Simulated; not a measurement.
# O6Sr2YRu, PBE: a self-consistent calculation at fixed positions

Program: an electronic-structure code (development build), plane waves with its own PAW datasets. The cell is a known structure type with other elements put in, at an estimated volume. It was generated, and needn't be a real material.

## Input

Lengths are in Å, energies in eV and positions fractional. Keys for the starting density, mixing and convergence are left out.

```yaml
crystal:
  lattice:
    - [0.0, 4.092788, 4.092788]
    - [4.092788, 0.0, 4.092788]
    - [4.092788, 4.092788, 0.0]
  atoms:
    - { symbol: O, position: [0.7343, 0.2657, 0.2657] }
    - { symbol: O, position: [0.2657, 0.7343, 0.2657] }
    - { symbol: O, position: [0.2657, 0.7343, 0.7343] }
    - { symbol: O, position: [0.7343, 0.2657, 0.7343] }
    - { symbol: O, position: [0.2657, 0.2657, 0.7343] }
    - { symbol: O, position: [0.7343, 0.7343, 0.2657] }
    - { symbol: Sr, position: [0.25, 0.25, 0.25] }
    - { symbol: Sr, position: [0.75, 0.75, 0.75] }
    - { symbol: "Y", position: [0.0, 0.0, 0.0] }
    - { symbol: Ru, position: [0.5, 0.5, 0.5] }
kpoints:
  mp_grid: { grid: [4, 4, 4], shift: [0.0, 0.0, 0.0] }
magnetization:
  spin_polarized: false
scf:
  occupations: { method: fermi_dirac, width: 0.0254 }
  lower_state_search: "off"
hamiltonian:
  pseudopotentials: { kind: paw }
  xc: pbe
basis:
  ecutwfc: 420
```

## Result

- Free energy: -20229.2988 eV per cell, -2022.9299 eV per atom (its zero depends on the PAW datasets)
- Energy extrapolated to zero smearing: -20229.2907 eV per cell
- Valence electrons: 83
- k-points at the start of the run: 8
- Spin: not polarised

Electrons near each atom are the smooth valence density's integral over a sphere (radii in Å: O 0.95, Sr 1.40, Y 1.40, Ru 1.40). The spheres may overlap, only waves up to 11 Å⁻¹ are summed, and the values aren't ionic charges.

| Atom | Electrons |
|---|---|
| O 1 | 5.71 |
| O 2 | 5.71 |
| O 3 | 5.71 |
| O 4 | 5.71 |
| O 5 | 5.71 |
| O 6 | 5.71 |
| Sr 7 | 7.97 |
| Sr 8 | 7.97 |
| Y 9 | 9.40 |
| Ru 10 | 16.26 |

Long-wave Fourier components of the smooth valence density, as the integral over the cell of the density times exp(-iG·r), in electrons:

| h k l | d, Å | Re | Im |
|---|---|---|---|
| 0 0 1 | 4.726 | -7.95 | 0.00 |
| 0 1 0 | 4.726 | -7.95 | 0.00 |
| 1 0 0 | 4.726 | -7.95 | 0.00 |
| 1 1 1 | 4.726 | -7.95 | 0.00 |
| 0 1 1 | 4.093 | 17.0 | 0.00 |
| 1 0 1 | 4.093 | 17.0 | 0.00 |
| 1 1 0 | 4.093 | 17.0 | 0.00 |
| 0 1 -1 | 2.894 | 14.5 | 0.00 |
| 1 0 -1 | 2.894 | 14.5 | 0.00 |
| 1 1 2 | 2.894 | 14.5 | 0.00 |
| 1 2 1 | 2.894 | 14.5 | 0.00 |
| 1 -1 0 | 2.894 | 14.5 | 0.00 |
| 2 1 1 | 2.894 | 14.5 | 0.00 |
| 0 1 2 | 2.468 | -2.84 | 0.00 |

This state isn't known to be the ground state.
